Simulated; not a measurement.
# In4Sr2As4, PBE: a self-consistent calculation at fixed positions

Program: an electronic-structure code (development build), plane waves with its own PAW datasets. The cell is strained, with displaced atoms. It was generated, and needn't be a real material.

## Input

Lengths are in Å, energies in eV and positions fractional. Keys for the starting density, mixing and convergence are left out.

```yaml
crystal:
  lattice:
    - [2.059779, 3.632005, -0.042471]
    - [-2.208558, 3.717902, -0.003567]
    - [-0.166868, -0.114007, 17.879678]
  atoms:
    - { symbol: In, position: [0.335962, 0.352168, 0.172991] }
    - { symbol: In, position: [0.657845, 0.657132, 0.678365] }
    - { symbol: In, position: [0.368257, 0.332473, 0.324618] }
    - { symbol: In, position: [0.658725, 0.668959, 0.835071] }
    - { symbol: Sr, position: [0.016467, 0.012315, 0.996354] }
    - { symbol: Sr, position: [0.963327, 0.00135, 0.501558] }
    - { symbol: As, position: [0.334857, 0.316359, 0.603707] }
    - { symbol: As, position: [0.653821, 0.663616, 0.112195] }
    - { symbol: As, position: [0.376424, 0.284899, 0.887341] }
    - { symbol: As, position: [0.706359, 0.642514, 0.38743] }
kpoints:
  mp_grid: { grid: [5, 5, 1], shift: [0.0, 0.0, 0.5] }
magnetization:
  spin_polarized: false
scf:
  occupations: { method: fermi_dirac }
  lower_state_search: "off"
hamiltonian:
  pseudopotentials: { kind: paw }
  xc: pbe
basis:
  ecutwfc: 420
```

## Result

- Free energy: -48909.8402 eV per cell, -4890.9840 eV per atom (its zero depends on the PAW datasets)
- Energy extrapolated to zero smearing: -48909.8333 eV per cell
- Valence electrons: 132
- k-points at the start of the run: 13
- Spin: not polarised

Electrons near each atom are the smooth valence density's integral over a sphere (radii in Å: In 1.40, Sr 1.40, As 1.40). The spheres may overlap, only waves up to 11 Å⁻¹ are summed, and the values aren't ionic charges.

| Atom | Electrons |
|---|---|
| In 1 | 11.53 |
| In 2 | 11.41 |
| In 3 | 11.51 |
| In 4 | 11.57 |
| Sr 5 | 8.06 |
| Sr 6 | 8.08 |
| As 7 | 14.11 |
| As 8 | 14.17 |
| As 9 | 14.24 |
| As 10 | 14.15 |

Long-wave Fourier components of the smooth valence density, as the integral over the cell of the density times exp(-iG·r), in electrons:

| h k l | d, Å | Re | Im |
|---|---|---|---|
| 0 0 1 | 17.876 | 0.59 | -0.51 |
| 0 0 2 | 8.938 | 0.99 | 1.45 |
| 0 0 3 | 5.959 | -2.24 | 2.76 |
| 0 0 4 | 4.469 | -46.4 | -1.23 |
| 0 1 0 | 3.755 | -27.9 | -3.15 |
| 0 1 1 | 3.682 | 1.50 | 5.70 |
| 1 1 0 | 3.672 | -26.6 | 0.17 |
| 0 1 -1 | 3.668 | 2.77 | -3.71 |
| 1 0 0 | 3.625 | -32.3 | 4.00 |
| 1 1 -1 | 3.607 | -2.64 | -1.85 |
| 1 1 1 | 3.588 | 5.15 | -5.29 |
| 0 0 5 | 3.575 | -2.52 | 3.15 |
| 1 0 -1 | 3.568 | -2.76 | 0.17 |
| 1 0 1 | 3.537 | -4.78 | -2.83 |

This state isn't known to be the ground state.
